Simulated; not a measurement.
# Li2SnCd, PBE: a self-consistent calculation at fixed positions

Program: an electronic-structure code (development build), plane waves with its own PAW datasets. The cell is a known structure type with other elements put in, then strained and with its atoms displaced. It was generated, and needn't be a real material.

## Input

Lengths are in Å, energies in eV and positions fractional. Keys for the starting density, mixing and convergence are left out.

```yaml
crystal:
  lattice:
    - [0.009354, 3.472462, 3.470272]
    - [3.458266, 0.013584, 3.466042]
    - [3.457552, 3.467519, 0.014297]
  atoms:
    - { symbol: Li, position: [0.282359, 0.232503, 0.272679] }
    - { symbol: Li, position: [0.730463, 0.737494, 0.718918] }
    - { symbol: Sn, position: [0.049087, 0.982414, 0.982463] }
    - { symbol: Cd, position: [0.480541, 0.480724, 0.459061] }
kpoints:
  mp_grid: { grid: [5, 5, 5], shift: [0.0, 0.5, 0.5] }
magnetization:
  spin_polarized: false
scf:
  occupations: { method: fermi_dirac }
  lower_state_search: "off"
hamiltonian:
  pseudopotentials: { kind: paw }
  xc: pbe
basis:
  ecutwfc: 420
```

## Result

- Free energy: -14689.1242 eV per cell, -3672.2811 eV per atom (its zero depends on the PAW datasets)
- Energy extrapolated to zero smearing: -14689.1030 eV per cell
- Valence electrons: 40
- k-points at the start of the run: 63
- Spin: not polarised

Electrons near each atom are the smooth valence density's integral over a sphere (radii in Å: Li 1.40, Sn 1.40, Cd 1.40). The spheres may overlap, only waves up to 11 Å⁻¹ are summed, and the values aren't ionic charges.

| Atom | Electrons |
|---|---|
| Li 1 | 2.70 |
| Li 2 | 2.66 |
| Sn 3 | 12.20 |
| Cd 4 | 18.68 |

Long-wave Fourier components of the smooth valence density, as the integral over the cell of the density times exp(-iG·r), in electrons:

| h k l | d, Å | Re | Im |
|---|---|---|---|
| 1 1 1 | 4.009 | -2.42 | -8.34 |
| 1 0 0 | 3.994 | -6.76 | -4.94 |
| 0 1 0 | 3.988 | -5.56 | -0.79 |
| 0 0 1 | 3.987 | -5.97 | -2.92 |
| 1 0 1 | 3.463 | 18.8 | 3.71 |
| 1 1 0 | 3.461 | 19.3 | 1.54 |
| 0 1 1 | 3.453 | 18.6 | 6.95 |
| 2 1 1 | 2.455 | 18.3 | 4.25 |
| 1 1 2 | 2.448 | 17.8 | 8.34 |
| 1 2 1 | 2.448 | 19.0 | 7.37 |
| 1 -1 0 | 2.442 | 20.6 | -3.09 |
| 0 1 -1 | 2.442 | 21.1 | -1.33 |
| 1 0 -1 | 2.441 | 20.6 | -4.41 |
| 2 1 2 | 2.093 | -2.73 | -9.20 |

This state isn't known to be the ground state.
